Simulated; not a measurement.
# Br10La3Ir2, a composed functional: a self-consistent calculation at fixed positions

Program: an electronic-structure code (development build), plane waves with its own PAW datasets. The cell is a known structure type with other elements put in, then strained and with its atoms displaced. It was generated, and needn't be a real material.

## Input

Lengths are in Å, energies in eV and positions fractional. Keys for the starting density, mixing and convergence are left out.

```yaml
crystal:
  lattice:
    - [5.063414, 4.994015, 0.098851]
    - [5.170904, -5.101983, 0.353537]
    - [3.59108, 0.166267, -7.953198]
  atoms:
    - { symbol: Br, position: [0.619313, 0.64557, 0.547653] }
    - { symbol: Br, position: [0.329896, 0.343357, 0.450047] }
    - { symbol: Br, position: [0.842873, 0.864143, 0.734837] }
    - { symbol: Br, position: [0.038336, 0.099434, 0.299184] }
    - { symbol: La, position: [0.287433, 0.723696, 0.499341] }
    - { symbol: La, position: [0.719911, 0.280852, 0.500088] }
    - { symbol: Br, position: [0.390557, 0.900284, 0.752234] }
    - { symbol: Br, position: [0.127144, 0.600216, 0.202832] }
    - { symbol: Br, position: [0.592344, 0.111771, 0.200929] }
    - { symbol: Br, position: [0.845678, 0.395066, 0.817135] }
    - { symbol: La, position: [0.995521, 0.007206, 0.004347] }
    - { symbol: Ir, position: [0.669115, 0.603511, 0.803709] }
    - { symbol: Ir, position: [0.389809, 0.378259, 0.155313] }
    - { symbol: Br, position: [0.679332, 0.619595, 0.111007] }
    - { symbol: Br, position: [0.341904, 0.274582, 0.900659] }
kpoints:
  mp_grid: { grid: [3, 3, 3], shift: [0.0, 0.0, 0.0] }
magnetization:
  spin_polarized: false
scf:
  occupations: { method: fermi_dirac }
  lower_state_search: "off"
hamiltonian:
  pseudopotentials: { kind: paw }
  xc: { exchange: r2scan, correlation: pbesol }
basis:
  ecutwfc: 500
```

## Result

- Free energy: -70750.1236 eV per cell, -4716.6749 eV per atom (its zero depends on the PAW datasets)
- Energy extrapolated to zero smearing: -70749.9950 eV per cell
- Valence electrons: 137
- k-points at the start of the run: 14
- Spin: not polarised

Electrons near each atom are the smooth valence density's integral over a sphere (radii in Å: Br 1.40, La 1.40, Ir 1.40). The spheres may overlap, only waves up to 11 Å⁻¹ are summed, and the values aren't ionic charges.

| Atom | Electrons |
|---|---|
| Br 1 | 6.60 |
| Br 2 | 6.34 |
| Br 3 | 6.61 |
| Br 4 | 6.22 |
| La 5 | 8.20 |
| La 6 | 8.10 |
| Br 7 | 6.19 |
| Br 8 | 6.21 |
| Br 9 | 6.26 |
| Br 10 | 7.14 |
| La 11 | 8.08 |
| Ir 12 | 16.98 |
| Ir 13 | 16.07 |
| Br 14 | 6.20 |
| Br 15 | 6.19 |

Long-wave Fourier components of the smooth valence density, as its integral over the cell times exp(-iG·r), in electrons:

| h k l | d, Å | Re | Im |
|---|---|---|---|
| 0 0 1 | 8.097 | 6.85 | 1.36 |
| 0 1 0 | 7.057 | -21.3 | -3.28 |
| 1 0 0 | 6.787 | -20.2 | 6.77 |
| 1 0 1 | 6.191 | -20.3 | 0.79 |
| 0 1 1 | 6.099 | -21.8 | -5.72 |
| 1 -1 0 | 5.043 | 30.1 | -7.55 |
| 1 1 1 | 4.989 | 22.6 | -2.77 |
| 0 1 -1 | 4.779 | 18.9 | -4.66 |
| 1 1 0 | 4.754 | 10.9 | -1.71 |
| 1 0 -1 | 4.572 | 24.0 | 2.22 |
| 1 -1 1 | 4.378 | 27.8 | -6.56 |
| 1 -1 -1 | 4.188 | 13.3 | -7.17 |
| 1 0 2 | 4.049 | -2.12 | 0.93 |
| 0 0 2 | 4.048 | -9.77 | -4.06 |

This state isn't known to be the ground state.
